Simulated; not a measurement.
# TiBa2O6Ca, PBEsol: a self-consistent calculation at fixed positions

Program: an electronic-structure code (development build), plane waves with its own PAW datasets. The cell is a known structure type with other elements put in, then strained and with its atoms displaced. It was generated, and needn't be a real material.

## Input

Lengths are in Å, energies in eV and positions fractional. Keys for the starting density, mixing and convergence are left out.

```yaml
crystal:
  lattice:
    - [0.049991, 6.044238, -0.042928]
    - [5.782967, 0.049991, -0.033715]
    - [2.940424, 3.077602, -4.260573]
  atoms:
    - { symbol: Ti, position: [0.021637, 0.005558, 0.964328] }
    - { symbol: Ba, position: [0.736115, 0.251981, 0.493574] }
    - { symbol: Ba, position: [0.288465, 0.74486, 0.492555] }
    - { symbol: O, position: [0.276137, 0.23743, 0.98052] }
    - { symbol: O, position: [0.196821, 0.751858, 0.998245] }
    - { symbol: O, position: [0.766424, 0.810364, 0.972593] }
    - { symbol: O, position: [0.805503, 0.232797, 0.021939] }
    - { symbol: O, position: [0.224638, 0.228714, 0.526449] }
    - { symbol: O, position: [0.728802, 0.775163, 0.484562] }
    - { symbol: Ca, position: [0.486536, 0.490763, 0.007685] }
kpoints:
  mp_grid: { grid: [4, 4, 4], shift: [0.5, 0.0, 0.0] }
magnetization:
  spin_polarized: false
scf:
  occupations: { method: fermi_dirac }
  lower_state_search: "off"
hamiltonian:
  pseudopotentials: { kind: paw }
  xc: pbesol
basis:
  ecutwfc: 420
```

## Result

- Free energy: -19368.3228 eV per cell, -1936.8323 eV per atom (its zero depends on the PAW datasets)
- Energy extrapolated to zero smearing: -19368.1505 eV per cell
- Valence electrons: 78
- k-points at the start of the run: 32
- Spin: not polarised

Electrons near each atom are the smooth valence density's integral over a sphere (radii in Å: Ti 1.40, Ba 1.40, O 0.95, Ca 1.40). The spheres may overlap, only waves up to 11 Å⁻¹ are summed, and the values aren't ionic charges.

| Atom | Electrons |
|---|---|
| Ti 1 | 12.51 |
| Ba 2 | 7.37 |
| Ba 3 | 7.38 |
| O 4 | 5.57 |
| O 5 | 5.67 |
| O 6 | 5.59 |
| O 7 | 5.59 |
| O 8 | 5.65 |
| O 9 | 5.52 |
| Ca 10 | 8.96 |

Long-wave Fourier components of the smooth valence density, as its integral over the cell times exp(-iG·r), in electrons:

| h k l | d, Å | Re | Im |
|---|---|---|---|
| 1 0 1 | 4.947 | 8.95 | 0.27 |
| 1 0 0 | 4.881 | 3.12 | -1.80 |
| 0 1 1 | 4.796 | 3.80 | 1.74 |
| 0 1 0 | 4.746 | 6.18 | -1.13 |
| 0 0 1 | 4.222 | 15.3 | 2.41 |
| 1 1 1 | 4.213 | 15.1 | 3.68 |
| 1 -1 0 | 4.143 | 16.0 | 2.57 |
| 2 0 1 | 3.022 | 12.7 | 3.50 |
| 1 1 2 | 3.010 | 9.79 | 1.02 |
| 1 -1 1 | 2.959 | 11.3 | 1.75 |
| 1 1 0 | 2.955 | 10.6 | 0.77 |
| 1 -1 -1 | 2.955 | 10.3 | -5.66 |
| 0 2 1 | 2.891 | 10.8 | 2.28 |
| 2 1 2 | 2.582 | 5.28 | 0.14 |

This state isn't known to be the ground state.
